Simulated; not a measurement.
# SbF5Na, PBE: a self-consistent calculation at fixed positions

Program: an electronic-structure code (development build), plane waves with its own PAW datasets. The cell is a crystal's, with a point defect. It was generated, and needn't be a real material.

## Input

Lengths are in Å, energies in eV and positions fractional. Keys for the starting density, mixing and convergence are left out.

```yaml
crystal:
  lattice:
    - [-0.025519, 4.164544, 4.147283]
    - [4.152112, -0.014735, 4.1365]
    - [4.1736, 4.175248, -0.036223]
  atoms:
    - { symbol: Sb, position: [0.029723, 0.975833, 0.01737] }
    - { symbol: F, position: [0.769726, 0.215357, 0.224578] }
    - { symbol: F, position: [0.198091, 0.798312, 0.232273] }
    - { symbol: F, position: [0.191053, 0.768242, 0.784405] }
    - { symbol: F, position: [0.77724, 0.21265, 0.782558] }
    - { symbol: F, position: [0.231839, 0.18047, 0.796218] }
    - { symbol: Na, position: [0.498892, 0.525931, 0.495164] }
kpoints:
  mp_grid: { grid: [4, 4, 4], shift: [0.5, 0.0, 0.0] }
magnetization:
  spin_polarized: false
scf:
  occupations: { method: fermi_dirac }
  lower_state_search: "off"
hamiltonian:
  pseudopotentials: { kind: paw }
  xc: pbe
basis:
  ecutwfc: 420
```

## Result

- Free energy: -12011.2126 eV per cell, -1715.8875 eV per atom (its zero depends on the PAW datasets)
- Energy extrapolated to zero smearing: -12011.1617 eV per cell
- Valence electrons: 59
- k-points at the start of the run: 32
- Spin: not polarised

Electrons near each atom are the smooth valence density's integral over a sphere (radii in Å: Sb 1.40, F 0.96, Na 1.40). The spheres may overlap, only waves up to 11 Å⁻¹ are summed, and the values aren't ionic charges.

| Atom | Electrons |
|---|---|
| Sb 1 | 15.61 |
| F 2 | 6.76 |
| F 3 | 7.00 |
| F 4 | 6.77 |
| F 5 | 6.70 |
| F 6 | 6.90 |
| Na 7 | 8.23 |

Long-wave Fourier components of the smooth valence density, as its integral over the cell times exp(-iG·r), in electrons:

| h k l | d, Å | Re | Im |
|---|---|---|---|
| 0 0 1 | 4.843 | 10.0 | 4.62 |
| 1 0 0 | 4.826 | 10.7 | -7.73 |
| 0 1 0 | 4.809 | 12.1 | -2.98 |
| 1 1 1 | 4.787 | 8.50 | -6.51 |
| 1 0 1 | 4.177 | 24.7 | -3.06 |
| 0 1 1 | 4.175 | 24.8 | -0.88 |
| 1 1 0 | 4.160 | 37.4 | -1.90 |
| 1 0 -1 | 2.964 | 11.2 | -3.02 |
| 0 1 -1 | 2.957 | 11.7 | -1.84 |
| 1 -1 0 | 2.955 | 0.47 | -5.25 |
| 1 1 2 | 2.952 | -0.39 | -3.66 |
| 2 1 1 | 2.939 | 9.97 | -3.35 |
| 1 2 1 | 2.930 | 11.2 | -7.69 |
| 0 1 2 | 2.526 | -2.42 | 4.88 |

This state isn't known to be the ground state.
